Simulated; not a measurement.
# Ca2Ni2Sb2H2, r2SCAN: a self-consistent calculation at fixed positions

Program: an electronic-structure code (development build), plane waves with its own PAW datasets. The cell is a known structure type with other elements put in, at an estimated volume. It was generated, and needn't be a real material.

## Input

Lengths are in Å, energies in eV and positions fractional. Keys for the starting density, mixing and convergence are left out.

```yaml
crystal:
  lattice:
    - [4.189486, 0.0, 0.0]
    - [0.0, 4.189486, 0.0]
    - [0.0, 0.0, 8.125152]
  atoms:
    - { symbol: Ca, position: [0.25, 0.25, 0.1507] }
    - { symbol: Ca, position: [0.75, 0.75, 0.8493] }
    - { symbol: Ni, position: [0.75, 0.25, 0.5] }
    - { symbol: Ni, position: [0.25, 0.75, 0.5] }
    - { symbol: Sb, position: [0.25, 0.25, 0.6605] }
    - { symbol: Sb, position: [0.75, 0.75, 0.3395] }
    - { symbol: H, position: [0.75, 0.25, 0.0] }
    - { symbol: H, position: [0.25, 0.75, 0.0] }
kpoints:
  mp_grid: { grid: [4, 4, 3], shift: [0.0, 0.0, 0.0] }
magnetization:
  spin_polarized: false
scf:
  occupations: { method: fermi_dirac }
  lower_state_search: "off"
hamiltonian:
  pseudopotentials: { kind: paw }
  xc: r2scan
basis:
  ecutwfc: 500
```

## Result

- Free energy: -28368.7261 eV per cell, -3546.0908 eV per atom (its zero depends on the PAW datasets)
- Energy extrapolated to zero smearing: -28368.6726 eV per cell
- Valence electrons: 88
- k-points at the start of the run: 12
- Spin: not polarised

Electrons near each atom are the smooth valence density's integral over a sphere (radii in Å: Ca 1.40, Ni 1.38, Sb 1.40, H 0.66). The spheres may overlap, only waves up to 11 Å⁻¹ are summed, and the values aren't ionic charges.

| Atom | Electrons |
|---|---|
| Ca 1 | 8.34 |
| Ca 2 | 8.34 |
| Ni 3 | 17.87 |
| Ni 4 | 17.87 |
| Sb 5 | 13.41 |
| Sb 6 | 13.41 |
| H 7 | 0.65 |
| H 8 | 0.65 |

Long-wave Fourier components of the smooth valence density, as its integral over the cell times exp(-iG·r), in electrons:

| h k l | d, Å | Re | Im |
|---|---|---|---|
| 0 0 1 | 8.125 | -36.8 | 0.00 |
| 0 0 2 | 4.063 | 18.6 | 0.00 |
| 0 1 1 | 3.724 | 7.03 | 0.00 |
| 0 1 -1 | 3.724 | -7.03 | 0.00 |
| 1 0 1 | 3.724 | 7.03 | 0.00 |
| 1 0 -1 | 3.724 | -7.03 | 0.00 |
| 1 1 0 | 2.962 | 0.14 | 0.00 |
| 1 -1 0 | 2.962 | -0.14 | 0.00 |
| 0 1 2 | 2.917 | -25.9 | 0.00 |
| 0 1 -2 | 2.917 | 25.9 | 0.00 |
| 1 0 2 | 2.917 | -25.9 | 0.00 |
| 1 0 -2 | 2.917 | 25.9 | 0.00 |
| 1 1 1 | 2.783 | -22.0 | 0.00 |
| 1 1 -1 | 2.783 | -22.0 | 0.00 |

This state isn't known to be the ground state.
